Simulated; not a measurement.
# Cl, LDA: a self-consistent calculation at fixed positions

Program: an electronic-structure code (development build), plane waves with its own PAW datasets. The system is an isolated atom, molecule or cluster in a periodic box.

## Input

Lengths are in Å, energies in eV and positions fractional. Keys for the starting density, mixing and convergence are left out.

```yaml
crystal:
  lattice:
    - [10.351487, 0.0, 0.0]
    - [0.0, 10.602649, 0.0]
    - [0.0, 0.0, 8.46769]
  atoms:
    - { symbol: Cl, position: [0.332626, 0.723463, 0.060924] }
kpoints:
  mp_grid: { grid: [1, 1, 1], shift: [0.0, 0.0, 0.0] }
magnetization:
  spin_polarized: false
scf:
  occupations: { method: fermi_dirac, width: 0.0225 }
  lower_state_search: "off"
hamiltonian:
  pseudopotentials: { kind: paw }
  xc: lda
basis:
  ecutwfc: 420
```

## Result

- Free energy: -1041.8519 eV per cell, -1041.8519 eV per atom (its zero depends on the PAW datasets)
- Energy extrapolated to zero smearing: -1041.8214 eV per cell
- Valence electrons: 7
- k-points at the start of the run: 1
- Spin: not polarised

Electrons near each atom are the smooth valence density's integral over a sphere (radii in Å: Cl 1.28). The spheres may overlap, only waves up to 11 Å⁻¹ are summed, and the values aren't ionic charges.

| Atom | Electrons |
|---|---|
| Cl 1 | 5.80 |

Long-wave Fourier components of the smooth valence density, as its integral over the cell times exp(-iG·r), in electrons:

| h k l | d, Å | Re | Im |
|---|---|---|---|
| 0 1 0 | 10.603 | -1.09 | 6.49 |
| 1 0 0 | 10.351 | -3.26 | -5.70 |
| 0 0 1 | 8.468 | 5.90 | -2.38 |
| 1 1 0 | 7.407 | 5.80 | -2.14 |
| 1 -1 0 | 7.407 | -4.79 | 3.92 |
| 0 1 1 | 6.617 | 1.29 | 5.86 |
| 0 1 -1 | 6.617 | -3.13 | 5.11 |
| 1 0 1 | 6.554 | -4.69 | -3.71 |
| 1 0 -1 | 6.554 | -0.81 | -5.92 |
| 1 1 1 | 5.575 | 4.18 | -3.78 |
| 1 1 -1 | 5.575 | 5.63 | 0.17 |
| 1 -1 1 | 5.575 | -2.71 | 4.94 |
| 1 -1 -1 | 5.575 | -5.38 | 1.68 |
| 0 2 0 | 5.301 | -5.20 | -1.80 |

This state isn't known to be the ground state.
